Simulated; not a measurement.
# Ni8Tm2B2, PBE: a self-consistent calculation at fixed positions

Program: an electronic-structure code (development build), plane waves with its own PAW datasets. The cell is a crystal's, with a point defect. It was generated, and needn't be a real material.

## Input

Lengths are in Å, energies in eV and positions fractional. Keys for the starting density, mixing and convergence are left out.

```yaml
crystal:
  lattice:
    - [4.877477, 0.014895, 0.134801]
    - [-2.425839, 4.320688, -0.047678]
    - [0.187988, 0.031759, 6.842046]
  atoms:
    - { symbol: Ni, position: [0.342375, 0.671546, 0.000651] }
    - { symbol: Ni, position: [0.671984, 0.340365, 4.8e-05] }
    - { symbol: Tm, position: [0.993214, 0.99035, 0.999093] }
    - { symbol: Ni, position: [0.500633, 0.006009, 0.288751] }
    - { symbol: Ni, position: [0.499757, 0.499665, 0.290086] }
    - { symbol: B, position: [0.997497, 0.49441, 0.290579] }
    - { symbol: Ni, position: [0.002705, 0.507532, 0.717256] }
    - { symbol: Ni, position: [0.495679, 0.502229, 0.718564] }
    - { symbol: Ni, position: [0.500522, 0.998175, 0.710648] }
    - { symbol: B, position: [0.338022, 0.666686, 0.494276] }
    - { symbol: Ni, position: [0.683385, 0.336837, 0.492923] }
    - { symbol: Tm, position: [0.997552, 0.000142, 0.504226] }
kpoints:
  mp_grid: { grid: [4, 4, 3], shift: [0.5, 0.5, 0.0] }
magnetization:
  spin_polarized: false
scf:
  occupations: { method: fermi_dirac }
  lower_state_search: "off"
hamiltonian:
  pseudopotentials: { kind: paw }
  xc: pbe
basis:
  ecutwfc: 420
```

## Result

- Free energy: -72852.5946 eV per cell, -6071.0496 eV per atom (its zero depends on the PAW datasets)
- Energy extrapolated to zero smearing: -72852.0819 eV per cell
- Valence electrons: 196
- k-points at the start of the run: 24
- Spin: not polarised

Electrons near each atom are the smooth valence density's integral over a sphere (radii in Å: Ni 1.38, Tm 1.40, B 1.15). The spheres may overlap, only waves up to 11 Å⁻¹ are summed, and the values aren't ionic charges.

| Atom | Electrons |
|---|---|
| Ni 1 | 17.79 |
| Ni 2 | 17.78 |
| Tm 3 | 20.91 |
| Ni 4 | 18.31 |
| Ni 5 | 18.33 |
| B 6 | 2.72 |
| Ni 7 | 18.30 |
| Ni 8 | 18.28 |
| Ni 9 | 18.28 |
| B 10 | 3.14 |
| Ni 11 | 19.38 |
| Tm 12 | 21.01 |

Long-wave Fourier components of the smooth valence density, as its integral over the cell times exp(-iG·r), in electrons:

| h k l | d, Å | Re | Im |
|---|---|---|---|
| 0 0 1 | 6.834 | -5.49 | 14.1 |
| 0 1 0 | 4.328 | -5.17 | -9.38 |
| 1 0 0 | 4.256 | -30.6 | 13.7 |
| 1 -1 0 | 4.235 | -5.23 | -10.9 |
| 1 0 1 | 3.701 | 3.30 | 2.80 |
| 1 -1 1 | 3.672 | -2.29 | -1.52 |
| 0 1 1 | 3.671 | -5.76 | 0.66 |
| 0 1 -1 | 3.642 | -1.43 | 24.6 |
| 1 -1 -1 | 3.532 | 0.23 | 21.5 |
| 1 0 -1 | 3.530 | 0.96 | -24.1 |
| 0 0 2 | 3.417 | 12.8 | -3.08 |
| 1 0 2 | 2.736 | 42.7 | 5.82 |
| 1 -1 2 | 2.718 | 23.0 | -4.69 |
| 0 1 2 | 2.694 | 24.1 | -6.92 |

This state isn't known to be the ground state.
